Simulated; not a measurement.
# Ba2Mg8Si6, r2SCAN: a self-consistent calculation at fixed positions

Program: an electronic-structure code (development build), plane waves with its own PAW datasets. The cell is a slab in vacuum. It was generated, and needn't be a real material.

## Input

Lengths are in Å, energies in eV and positions fractional. Keys for the starting density, mixing and convergence are left out.

```yaml
crystal:
  lattice:
    - [4.735318, 0.0, 0.0]
    - [0.035825, 4.703539, 0.0]
    - [0.0, 0.0, 33.21635085]
  atoms:
    - { symbol: Ba, position: [0.020797, 0.007326, 0.43406843] }
    - { symbol: Ba, position: [0.964117, 0.012925, 0.70619203] }
    - { symbol: Mg, position: [0.973849, 0.504599, 0.25589807] }
    - { symbol: Mg, position: [0.013777, 0.549823, 0.52239008] }
    - { symbol: Mg, position: [0.524532, 0.997156, 0.25779777] }
    - { symbol: Mg, position: [0.49238, 0.020525, 0.51753872] }
    - { symbol: Mg, position: [0.006296, 0.503754, 0.35775999] }
    - { symbol: Mg, position: [0.982298, 0.504612, 0.61463905] }
    - { symbol: Mg, position: [0.506498, 0.025193, 0.35253043] }
    - { symbol: Mg, position: [0.517991, 0.989554, 0.62069174] }
    - { symbol: Si, position: [0.979073, 0.01381, 0.30545887] }
    - { symbol: Si, position: [0.990308, 0.987082, 0.5656519] }
    - { symbol: Si, position: [0.501607, 0.487265, 0.47395909] }
    - { symbol: Si, position: [0.472759, 0.523228, 0.74410193] }
    - { symbol: Si, position: [0.512031, 0.515108, 0.40011128] }
    - { symbol: Si, position: [0.512037, 0.513461, 0.66657787] }
kpoints:
  mp_grid: { grid: [4, 4, 1], shift: [0.5, 0.0, 0.0] }
magnetization:
  spin_polarized: false
scf:
  occupations: { method: fermi_dirac }
  lower_state_search: "off"
hamiltonian:
  pseudopotentials: { kind: paw }
  xc: r2scan
efield:
  axis: 3
  dipole_correction: true
basis:
  ecutwfc: 500
```

## Result

- Free energy: -31175.3893 eV per cell, -1948.4618 eV per atom (its zero depends on the PAW datasets)
- Energy extrapolated to zero smearing: -31175.3130 eV per cell
- Valence electrons: 124
- k-points at the start of the run: 8
- Spin: not polarised

Electrons near each atom are the smooth valence density's integral over a sphere (radii in Å: Ba 1.40, Mg 1.40, Si 1.40). The spheres may overlap, only waves up to 11 Å⁻¹ are summed, and the values aren't ionic charges.

| Atom | Electrons |
|---|---|
| Ba 1 | 7.39 |
| Ba 2 | 7.34 |
| Mg 3 | 8.70 |
| Mg 4 | 8.92 |
| Mg 5 | 8.74 |
| Mg 6 | 8.88 |
| Mg 7 | 8.88 |
| Mg 8 | 8.82 |
| Mg 9 | 8.88 |
| Mg 10 | 8.83 |
| Si 11 | 3.19 |
| Si 12 | 3.23 |
| Si 13 | 3.25 |
| Si 14 | 2.84 |
| Si 15 | 3.27 |
| Si 16 | 3.17 |

Long-wave Fourier components of the smooth valence density, as the integral over the cell of the density times exp(-iG·r), in electrons:

| h k l | d, Å | Re | Im |
|---|---|---|---|
| 0 0 1 | 33.216 | -73.5 | -11.9 |
| 0 0 2 | 16.608 | -6.50 | -0.71 |
| 0 0 3 | 11.072 | 21.4 | 15.5 |
| 0 0 4 | 8.304 | 5.04 | -7.87 |
| 0 0 5 | 6.643 | -6.94 | -2.69 |
| 0 0 6 | 5.536 | -3.28 | -5.30 |
| 0 0 7 | 4.745 | -14.7 | 11.8 |
| 1 0 0 | 4.735 | 6.98 | 4.51 |
| 0 1 0 | 4.704 | 7.43 | 1.42 |
| 1 0 1 | 4.688 | -4.21 | -1.03 |
| 1 0 -1 | 4.688 | -5.34 | -0.05 |
| 0 1 1 | 4.657 | -6.17 | -1.93 |
| 0 1 -1 | 4.657 | -2.88 | -0.59 |
| 1 0 2 | 4.554 | 2.92 | -5.16 |

This state isn't known to be the ground state.
